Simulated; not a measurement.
# OC3I3H5, r2SCAN: a self-consistent calculation at fixed positions

Program: an electronic-structure code (development build), plane waves with its own PAW datasets. The system is an isolated atom, molecule or cluster in a periodic box.

## Input

Lengths are in Å, energies in eV and positions fractional. Keys for the starting density, mixing and convergence are left out.

```yaml
crystal:
  lattice:
    - [15.036224, 0.0, 0.0]
    - [0.0, 13.896386, 0.0]
    - [0.0, 0.0, 14.696184]
  atoms:
    - { symbol: O, position: [0.534230225, 0.426090433, 0.489795279] }
    - { symbol: C, position: [0.579393979, 0.506849157, 0.447895192] }
    - { symbol: C, position: [0.527461946, 0.582014031, 0.38403492] }
    - { symbol: C, position: [0.465439991, 0.462374799, 0.531660302] }
    - { symbol: I, position: [0.659196531, 0.579001335, 0.551194615] }
    - { symbol: H, position: [0.627754372, 0.483403387, 0.396915245] }
    - { symbol: H, position: [0.566008865, 0.631242431, 0.356800411] }
    - { symbol: H, position: [0.481969955, 0.61336894, 0.435279551] }
    - { symbol: H, position: [0.481482471, 0.539785663, 0.348688971] }
    - { symbol: H, position: [0.457639487, 0.527366817, 0.546956369] }
    - { symbol: I, position: [0.456937822, 0.368757569, 0.651311029] }
    - { symbol: I, position: [0.340803469, 0.418833058, 0.453594661] }
kpoints:
  mp_grid: { grid: [1, 1, 1], shift: [0.0, 0.0, 0.0] }
magnetization:
  spin_polarized: false
scf:
  occupations: { method: fermi_dirac }
  lower_state_search: "off"
hamiltonian:
  pseudopotentials: { kind: paw }
  xc: r2scan
basis:
  ecutwfc: 500
```

## Result

- Free energy: -23983.5699 eV per cell, -1998.6308 eV per atom (its zero depends on the PAW datasets)
- Energy extrapolated to zero smearing: -23983.5699 eV per cell
- Valence electrons: 74
- k-points at the start of the run: 1
- Spin: not polarised

Electrons near each atom are the smooth valence density's integral over a sphere (radii in Å: O 0.95, C 1.06, I 1.40, H 0.66). The spheres may overlap, only waves up to 11 Å⁻¹ are summed, and the values aren't ionic charges.

| Atom | Electrons |
|---|---|
| O 1 | 6.06 |
| C 2 | 4.38 |
| C 3 | 4.70 |
| C 4 | 4.74 |
| I 5 | 15.13 |
| H 6 | 0.89 |
| H 7 | 1.01 |
| H 8 | 0.87 |
| H 9 | 0.93 |
| H 10 | 1.10 |
| I 11 | 15.12 |
| I 12 | 15.09 |

Long-wave Fourier components of the smooth valence density, as its integral over the cell times exp(-iG·r), in electrons:

| h k l | d, Å | Re | Im |
|---|---|---|---|
| 1 0 0 | 15.036 | -55.2 | -0.93 |
| 0 0 1 | 14.696 | -61.4 | 8.36 |
| 0 1 0 | 13.896 | -60.7 | -12.3 |
| 1 0 1 | 10.510 | 41.5 | -8.19 |
| 1 0 -1 | 10.510 | 47.2 | 7.44 |
| 1 1 0 | 10.205 | 28.4 | 11.1 |
| 1 -1 0 | 10.205 | 61.1 | -11.7 |
| 0 1 1 | 10.097 | 58.4 | 3.34 |
| 0 1 -1 | 10.097 | 44.2 | 12.5 |
| 1 1 1 | 8.383 | -28.5 | -4.39 |
| 1 1 -1 | 8.383 | -17.3 | -8.23 |
| 1 -1 1 | 8.383 | -39.1 | 15.0 |
| 1 -1 -1 | 8.383 | -62.4 | 1.79 |
| 2 0 0 | 7.518 | 17.3 | 2.14 |

This state isn't known to be the ground state.
